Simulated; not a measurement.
# Ce2C4B5PrRh3, a composed functional: a self-consistent calculation at fixed positions

Program: an electronic-structure code (development build), plane waves with its own PAW datasets. The cell is a stack of two films. It was generated, and needn't be a real material.

## Input

Lengths are in Å, energies in eV and positions fractional. Keys for the starting density, mixing and convergence are left out.

```yaml
crystal:
  lattice:
    - [3.822365, 0.054387, 0.073535]
    - [0.064865, 4.717539, -0.009617]
    - [0.195361, -0.021423, 10.402]
  atoms:
    - { symbol: Ce, position: [0.99038, 0.447648, 0.137018] }
    - { symbol: Ce, position: [0.986249, 0.940749, 0.403351] }
    - { symbol: C, position: [0.500292, 0.609018, 0.494024] }
    - { symbol: C, position: [0.503441, 0.7908, 0.221576] }
    - { symbol: C, position: [0.503407, 0.289431, 0.317071] }
    - { symbol: C, position: [0.495262, 0.103349, 0.045922] }
    - { symbol: B, position: [0.512238, 0.80392, 0.058648] }
    - { symbol: B, position: [0.495795, 0.588757, 0.3281] }
    - { symbol: B, position: [0.490261, 0.086258, 0.208637] }
    - { symbol: B, position: [0.492708, 0.303411, 0.481362] }
    - { symbol: Pr, position: [0.647787, 0.230551, 0.684288] }
    - { symbol: B, position: [0.146226, 0.722959, 0.857254] }
    - { symbol: Rh, position: [0.142807, 0.733845, 0.676763] }
    - { symbol: Rh, position: [0.645508, 0.733166, 0.858961] }
    - { symbol: Rh, position: [0.144405, 0.226089, 0.857668] }
kpoints:
  mp_grid: { grid: [5, 4, 2], shift: [0.0, 0.0, 0.5] }
magnetization:
  spin_polarized: false
scf:
  occupations: { method: fermi_dirac }
  lower_state_search: standard
hamiltonian:
  pseudopotentials: { kind: paw }
  xc: { exchange: r2scan, correlation: pbesol }
basis:
  ecutwfc: 500
```

## Result

- Free energy: -41222.1726 eV per cell, -2748.1448 eV per atom (its zero depends on the PAW datasets)
- Energy extrapolated to zero smearing: -41221.9227 eV per cell
- Valence electrons: 119
- k-points at the start of the run: 20
- Spin: not polarised

Electrons near each atom are the smooth valence density's integral over a sphere (radii in Å: Ce 1.40, C 1.06, B 1.15, Pr 1.40, Rh 1.40). The spheres may overlap, only waves up to 11 Å⁻¹ are summed, and the values aren't ionic charges.

| Atom | Electrons |
|---|---|
| Ce 1 | 9.42 |
| Ce 2 | 9.45 |
| C 3 | 4.08 |
| C 4 | 4.59 |
| C 5 | 4.54 |
| C 6 | 4.10 |
| B 7 | 3.63 |
| B 8 | 4.21 |
| B 9 | 4.23 |
| B 10 | 3.64 |
| Pr 11 | 10.78 |
| B 12 | 3.65 |
| Rh 13 | 16.61 |
| Rh 14 | 16.89 |
| Rh 15 | 16.38 |

Long-wave Fourier components of the smooth valence density, as its integral over the cell times exp(-iG·r), in electrons:

| h k l | d, Å | Re | Im |
|---|---|---|---|
| 0 0 1 | 10.396 | 6.55 | 23.6 |
| 0 0 2 | 5.198 | -18.5 | 11.1 |
| 0 1 0 | 4.716 | -0.06 | 7.61 |
| 0 1 -1 | 4.303 | 4.22 | -4.26 |
| 0 1 1 | 4.287 | -8.00 | -3.82 |
| 1 0 0 | 3.819 | -2.08 | -4.41 |
| 1 0 1 | 3.630 | 4.42 | 7.61 |
| 1 0 -1 | 3.542 | -5.80 | -5.34 |
| 0 1 -2 | 3.501 | 0.59 | -8.86 |
| 0 1 2 | 3.484 | 2.91 | 3.95 |
| 0 0 3 | 3.465 | -8.15 | -1.19 |
| 1 0 2 | 3.135 | -4.76 | 0.76 |
| 1 0 -2 | 3.023 | 0.25 | 4.52 |
| 1 1 0 | 3.010 | -3.00 | -2.64 |

This state isn't known to be the ground state.
